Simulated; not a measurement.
# C2, a composed functional: a self-consistent calculation at fixed positions

Program: an electronic-structure code (development build), plane waves with its own PAW datasets. The system is an isolated atom, molecule or cluster in a periodic box.

## Input

Lengths are in Å, energies in eV and positions fractional. Keys for the starting density, mixing and convergence are left out.

```yaml
crystal:
  lattice:
    - [11.385441, 0.0, 0.0]
    - [0.0, 12.46271, 0.0]
    - [0.0, 0.0, 9.634531]
  atoms:
    - { symbol: C, position: [0.750018, 0.162118, 0.663639] }
    - { symbol: C, position: [0.738855, 0.013664, 0.689865] }
kpoints:
  mp_grid: { grid: [1, 1, 1], shift: [0.0, 0.0, 0.0] }
magnetization:
  spin_polarized: false
scf:
  occupations: { method: gaussian, width: 0.0492 }
  lower_state_search: "off"
hamiltonian:
  pseudopotentials: { kind: paw }
  xc: { exchange: r2scan, correlation: pbe }
basis:
  ecutwfc: 500
```

## Result

- Free energy: -490.0919 eV per cell, -245.0459 eV per atom (its zero depends on the PAW datasets)
- Energy extrapolated to zero smearing: -490.0919 eV per cell
- Valence electrons: 8
- k-points at the start of the run: 1
- Spin: not polarised

Electrons near each atom are the smooth valence density's integral over a sphere (radii in Å: C 1.06). The spheres may overlap, only waves up to 11 Å⁻¹ are summed, and the values aren't ionic charges.

| Atom | Electrons |
|---|---|
| C 1 | 3.01 |
| C 2 | 3.01 |

Long-wave Fourier components of the smooth valence density, as its integral over the cell times exp(-iG·r), in electrons:

| h k l | d, Å | Re | Im |
|---|---|---|---|
| 0 1 0 | 12.463 | 5.79 | -3.56 |
| 1 0 0 | 11.385 | -0.27 | 7.70 |
| 0 0 1 | 9.634 | -3.28 | 6.62 |
| 1 1 0 | 8.406 | 3.17 | 5.57 |
| 1 -1 0 | 8.406 | -3.70 | 5.57 |
| 0 1 1 | 7.622 | 0.60 | 6.52 |
| 0 1 -1 | 7.622 | -5.09 | -3.18 |
| 1 0 1 | 7.355 | -6.25 | -3.38 |
| 1 0 -1 | 7.355 | 6.50 | -2.94 |
| 1 1 1 | 6.334 | -6.17 | 0.35 |
| 1 1 -1 | 6.334 | 3.17 | -4.71 |
| 1 -1 1 | 6.334 | -2.95 | -5.12 |
| 1 -1 -1 | 6.334 | 6.41 | 0.82 |
| 0 2 0 | 6.231 | 1.74 | -3.46 |

This state isn't known to be the ground state.
